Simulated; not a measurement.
# CdSb3Sr, B3LYP: a self-consistent calculation at fixed positions

Program: an electronic-structure code (development build), plane waves with its own PAW datasets. The system is an isolated atom, molecule or cluster in a periodic box.

## Input

Lengths are in Å, energies in eV and positions fractional. Keys for the starting density, mixing and convergence are left out.

```yaml
crystal:
  lattice:
    - [15.17306, 0.0, 0.0]
    - [0.0, 13.591094, 0.0]
    - [0.0, 0.0, 16.07988]
  atoms:
    - { symbol: Cd, position: [0.477013314, 0.57216474, 0.46426344] }
    - { symbol: Sb, position: [0.634890684, 0.457940335, 0.479933461] }
    - { symbol: Sb, position: [0.391305279, 0.592392946, 0.618507883] }
    - { symbol: Sr, position: [0.533271453, 0.407607054, 0.655480896] }
    - { symbol: Sb, position: [0.365109316, 0.486512373, 0.344519104] }
kpoints:
  mp_grid: { grid: [1, 1, 1], shift: [0, 0, 0] }
magnetization:
  spin_polarized: false
scf:
  occupations: { method: gaussian, width: 0.0987 }
hamiltonian:
  pseudopotentials: { kind: paw }
  xc: b3lyp
total_charge: -1
basis:
  ecutwfc: 420
```

## Result

- Free energy: -31319.6164 eV per cell, -6263.9233 eV per atom (its zero depends on the PAW datasets)
- Valence electrons: 76
- k-points at the start of the run: 1
- Spin: not polarised

Electrons near each atom are the smooth valence density's integral over a sphere (radii in Å: Cd 1.40, Sb 1.40, Sr 1.40). The spheres may overlap, only waves up to 11 Å⁻¹ are summed, and the values aren't ionic charges.

| Atom | Electrons |
|---|---|
| Cd 1 | 18.71 |
| Sb 2 | 12.98 |
| Sb 3 | 12.99 |
| Sr 4 | 7.96 |
| Sb 5 | 12.89 |

Long-wave Fourier components of the smooth valence density, as its integral over the cell times exp(-iG·r), in electrons:

| h k l | d, Å | Re | Im |
|---|---|---|---|
| 0 0 1 | 16.080 | -58.8 | -0.83 |
| 1 0 0 | 15.173 | -59.8 | -10.3 |
| 0 1 0 | 13.591 | -66.8 | 6.56 |
| 1 0 1 | 11.036 | 43.4 | 2.19 |
| 1 0 -1 | 11.036 | 50.2 | 5.04 |
| 0 1 1 | 10.380 | 50.7 | -3.71 |
| 0 1 -1 | 10.380 | 53.0 | -9.95 |
| 1 1 0 | 10.124 | 61.6 | 2.41 |
| 1 -1 0 | 10.124 | 43.1 | 15.4 |
| 1 1 1 | 8.567 | -45.3 | 7.98 |
| 1 1 -1 | 8.567 | -52.2 | 0.48 |
| 1 -1 1 | 8.567 | -29.0 | -14.5 |
| 1 -1 -1 | 8.567 | -38.0 | -4.87 |
| 0 0 2 | 8.040 | 23.2 | 2.72 |

This state isn't known to be the ground state.
